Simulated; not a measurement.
# SrTiO3, PBE with spin-orbit coupling: a self-consistent calculation at fixed positions

Program: an electronic-structure code (development build), plane waves with its own PAW datasets. The cell matches entry 9006864 of the Crystallography Open Database, at 1.010 times its volume per atom.

## Input

Lengths are in Å, energies in eV and positions fractional. Keys for the starting density, mixing and convergence are left out.

```yaml
crystal:
  lattice:
    - [3.917702, 0.0, 0.0]
    - [0.0, 3.917702, 0.0]
    - [0.0, 0.0, 3.917702]
  atoms:
    - { symbol: Sr, position: [0.0, 0.0, 0.0] }
    - { symbol: Ti, position: [0.5, 0.5, 0.5], spin: 1, spin_axis: [0.0, 0.0, 1.0] }
    - { symbol: O, position: [0.0, 0.5, 0.5] }
    - { symbol: O, position: [0.5, 0.0, 0.5] }
    - { symbol: O, position: [0.5, 0.5, 0.0] }
kpoints:
  mp_grid: { grid: [5, 5, 5], shift: [0.5, 0.5, 0.5] }
magnetization:
  noncollinear: true
  spin_orbit: true
scf:
  occupations: { method: fermi_dirac }
hamiltonian:
  pseudopotentials: { kind: paw_fr }
  xc: pbe
basis:
  ecutwfc: 420
```

## Result

- Free energy: -7755.1705 eV per cell, -1551.0341 eV per atom (its zero depends on the PAW datasets)
- Energy extrapolated to zero smearing: -7755.1705 eV per cell
- Valence electrons: 40
- k-points at the start of the run: 18
- Spin: spinor wavefunctions, with every site's spin moment under 0.01 μB

Electrons near each atom are the smooth valence density's integral over a sphere (radii in Å: Sr 1.40, Ti 1.40, O 0.95). The spheres may overlap, only waves up to 11 Å⁻¹ are summed, and the values aren't ionic charges.

| Atom | Electrons |
|---|---|
| Sr 1 | 8.05 |
| Ti 2 | 12.02 |
| O 3 | 5.73 |
| O 4 | 5.73 |
| O 5 | 5.73 |

Long-wave Fourier components of the smooth valence density, as its integral over the cell times exp(-iG·r), in electrons:

| h k l | d, Å | Re | Im |
|---|---|---|---|
| 0 0 1 | 3.918 | -7.63 | 0.00 |
| 0 1 0 | 3.918 | -7.63 | 0.00 |
| 1 0 0 | 3.918 | -7.63 | 0.00 |
| 0 1 1 | 2.770 | 6.61 | 0.00 |
| 0 1 -1 | 2.770 | 6.61 | 0.00 |
| 1 0 1 | 2.770 | 6.61 | 0.00 |
| 1 0 -1 | 2.770 | 6.61 | 0.00 |
| 1 1 0 | 2.770 | 6.61 | 0.00 |
| 1 -1 0 | 2.770 | 6.61 | 0.00 |
| 1 1 1 | 2.262 | 8.16 | 0.00 |
| 1 1 -1 | 2.262 | 8.16 | 0.00 |
| 1 -1 1 | 2.262 | 8.16 | 0.00 |
| 1 -1 -1 | 2.262 | 8.16 | 0.00 |
| 0 0 2 | 1.959 | 15.7 | 0.00 |

This state isn't known to be the ground state.
